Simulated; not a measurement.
# Cs2Gd2Hg2Se6, PBE +U: a self-consistent calculation at fixed positions

Program: an electronic-structure code (development build), plane waves with its own PAW datasets. The cell is strained, with displaced atoms. It was generated, and needn't be a real material.

## Input

Lengths are in Å, energies in eV and positions fractional. Keys for the starting density, mixing and convergence are left out.

```yaml
crystal:
  lattice:
    - [4.113403, 0.002652, 0.024971]
    - [2.051779, -7.727489, 0.07951]
    - [-0.064899, 0.093835, -10.883484]
  atoms:
    - { symbol: Cs, position: [0.734179, 0.516665, 0.749732] }
    - { symbol: Cs, position: [0.269885, 0.485873, 0.246108] }
    - { symbol: Gd, position: [0.004225, 0.003691, 0.000147] }
    - { symbol: Gd, position: [0.992771, 0.997304, 0.506895] }
    - { symbol: Hg, position: [0.466259, 0.098355, 0.752357] }
    - { symbol: Hg, position: [0.532179, 0.903593, 0.249964] }
    - { symbol: Se, position: [0.371185, 0.249457, 0.954888] }
    - { symbol: Se, position: [0.617, 0.767207, 0.452891] }
    - { symbol: Se, position: [0.646013, 0.757284, 0.048527] }
    - { symbol: Se, position: [0.367978, 0.244511, 0.542165] }
    - { symbol: Se, position: [0.070062, 0.874218, 0.749216] }
    - { symbol: Se, position: [0.944339, 0.120118, 0.252614] }
kpoints:
  mp_grid: { grid: [5, 3, 2], shift: [0.5, 0.5, 0.0] }
magnetization:
  spin_polarized: false
scf:
  occupations: { method: fermi_dirac }
hamiltonian:
  pseudopotentials: { kind: paw }
  xc: pbe
  hubbard:
    projectors: all-electron-ortho-atomic
    sites: [{ species: Hg, l: d, u_eff: 5.21 }]
basis:
  ecutwfc: 420
```

## Result

- Free energy: -90446.2805 eV per cell, -7537.1900 eV per atom (its zero depends on the PAW datasets)
- Energy extrapolated to zero smearing: -90445.4515 eV per cell
- Valence electrons: 190
- k-points at the start of the run: 16
- Spin: not polarised

Electrons near each atom are the smooth valence density's integral over a sphere (radii in Å: Cs 1.40, Gd 1.40, Hg 1.40, Se 1.40). The spheres may overlap, only waves up to 11 Å⁻¹ are summed, and the values aren't ionic charges.

| Atom | Electrons |
|---|---|
| Cs 1 | 6.70 |
| Cs 2 | 6.70 |
| Gd 3 | 15.86 |
| Gd 4 | 15.90 |
| Hg 5 | 18.77 |
| Hg 6 | 18.83 |
| Se 7 | 15.13 |
| Se 8 | 15.18 |
| Se 9 | 15.13 |
| Se 10 | 15.09 |
| Se 11 | 15.12 |
| Se 12 | 15.12 |

Eigenvalues of the Hubbard occupation matrices (for one spin):

- Hg 5 5d: 0.99 0.99 0.99 0.99 1.00
- Hg 6 5d: 0.99 0.99 0.99 0.99 1.00

Long-wave Fourier components of the smooth valence density, as its integral over the cell times exp(-iG·r), in electrons:

| h k l | d, Å | Re | Im |
|---|---|---|---|
| 0 0 1 | 10.882 | 0.04 | -0.06 |
| 0 1 0 | 7.728 | 72.3 | 0.11 |
| 0 1 -1 | 6.353 | -16.7 | -0.23 |
| 0 1 1 | 6.250 | 13.7 | -0.91 |
| 0 0 2 | 5.441 | 2.39 | -0.58 |
| 0 1 -2 | 4.486 | -6.60 | -1.08 |
| 0 1 2 | 4.413 | -4.06 | -1.26 |
| 1 0 0 | 3.976 | -16.0 | -0.89 |
| 1 1 0 | 3.973 | -17.1 | 0.82 |
| 0 2 0 | 3.864 | -5.24 | 2.49 |
| 1 1 -1 | 3.752 | 20.2 | -0.95 |
| 1 0 -1 | 3.743 | -16.2 | -0.03 |
| 1 0 1 | 3.726 | 18.2 | 1.13 |
| 1 1 1 | 3.713 | -21.8 | 1.79 |

This state isn't known to be the ground state.
